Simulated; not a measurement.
# In2Fe2O6, PBE +U: a self-consistent calculation at fixed positions

Program: an electronic-structure code (development build), plane waves with its own PAW datasets. The cell matches entry 2009424 of the Crystallography Open Database, at 0.970 times its volume per atom.

## Input

Lengths are in Å, energies in eV and positions fractional. Keys for the starting density, mixing and convergence are left out.

```yaml
crystal:
  lattice:
    - [3.29292993, 0.0, 0.0]
    - [-1.64646497, 2.85176442, 0.0]
    - [0.0, 0.0, 12.05032218]
  atoms:
    - { symbol: In, position: [0.0, 0.0, 0.0] }
    - { symbol: In, position: [0.0, 0.0, 0.5] }
    - { symbol: Fe, position: [0.66667, 0.33333, 0.25] }
    - { symbol: Fe, position: [0.33333, 0.66667, 0.75] }
    - { symbol: O, position: [0.66667, 0.33333, 0.085] }
    - { symbol: O, position: [0.33333, 0.66667, 0.585] }
    - { symbol: O, position: [0.66667, 0.33333, 0.415] }
    - { symbol: O, position: [0.33333, 0.66667, 0.915] }
    - { symbol: O, position: [0.0, 0.0, 0.25] }
    - { symbol: O, position: [0.0, 0.0, 0.75] }
kpoints:
  mp_grid: { grid: [6, 6, 2], shift: [0.0, 0.0, 0.0] }
magnetization:
  spin_polarized: true
scf:
  occupations: { method: cold, width: 0.0244 }
hamiltonian:
  pseudopotentials: { kind: paw }
  xc: pbe
  hubbard: { projectors: atomic, sites: [{ species: Fe, l: d, u_eff: 3.29 }] }
total_charge: -2
basis:
  ecutwfc: 420
```

## Result

- Free energy: -23531.7553 eV per cell, -2353.1755 eV per atom (its zero depends on the PAW datasets)
- Energy extrapolated to zero smearing: -23531.7553 eV per cell
- Valence electrons: 96
- k-points at the start of the run: 40 (the crystal's symmetry wasn't imposed)
- Spin: collinear
- Total spin moment of the cell: about 0.0 μB

Electrons near each atom are the smooth valence density's integral over a sphere (radii in Å: In 1.40, Fe 1.40, O 0.95). The spheres may overlap, only waves up to 11 Å⁻¹ are summed, and the values aren't ionic charges. The spin moments are the program's own, from other spheres that don't overlap.

| Atom | Electrons | Spin moment, μB |
|---|---|---|
| In 1 | 11.90 | 0.00 |
| In 2 | 11.90 | 0.00 |
| Fe 3 | 16.54 | 3.14 |
| Fe 4 | 16.54 | -3.14 |
| O 5 | 5.81 | 0.02 |
| O 6 | 5.81 | -0.02 |
| O 7 | 5.81 | 0.02 |
| O 8 | 5.81 | -0.02 |
| O 9 | 5.86 | 0.18 |
| O 10 | 5.86 | -0.18 |

Long-wave Fourier components of the smooth valence density, as its integral over the cell times exp(-iG·r), in electrons:

| h k l | d, Å | Re | Im |
|---|---|---|---|
| 0 0 2 | 6.025 | -7.42 | 0.00 |
| 0 0 4 | 3.013 | 37.3 | 0.00 |
| 0 1 0 | 2.852 | 3.48 | -0.08 |
| 1 -1 0 | 2.852 | 3.47 | 0.08 |
| 1 0 0 | 2.852 | 3.41 | 0.00 |
| 0 1 1 | 2.775 | -26.5 | 0.07 |
| 0 1 -1 | 2.775 | 26.5 | -0.07 |
| 1 -1 1 | 2.775 | -26.5 | -0.07 |
| 1 -1 -1 | 2.775 | 26.5 | 0.07 |
| 1 0 1 | 2.775 | 26.6 | 0.00 |
| 1 0 -1 | 2.775 | -26.6 | 0.00 |
| 0 1 2 | 2.578 | 11.4 | 0.07 |
| 0 1 -2 | 2.578 | 11.4 | 0.07 |
| 1 -1 2 | 2.578 | 11.4 | -0.07 |

This state isn't known to be the ground state.
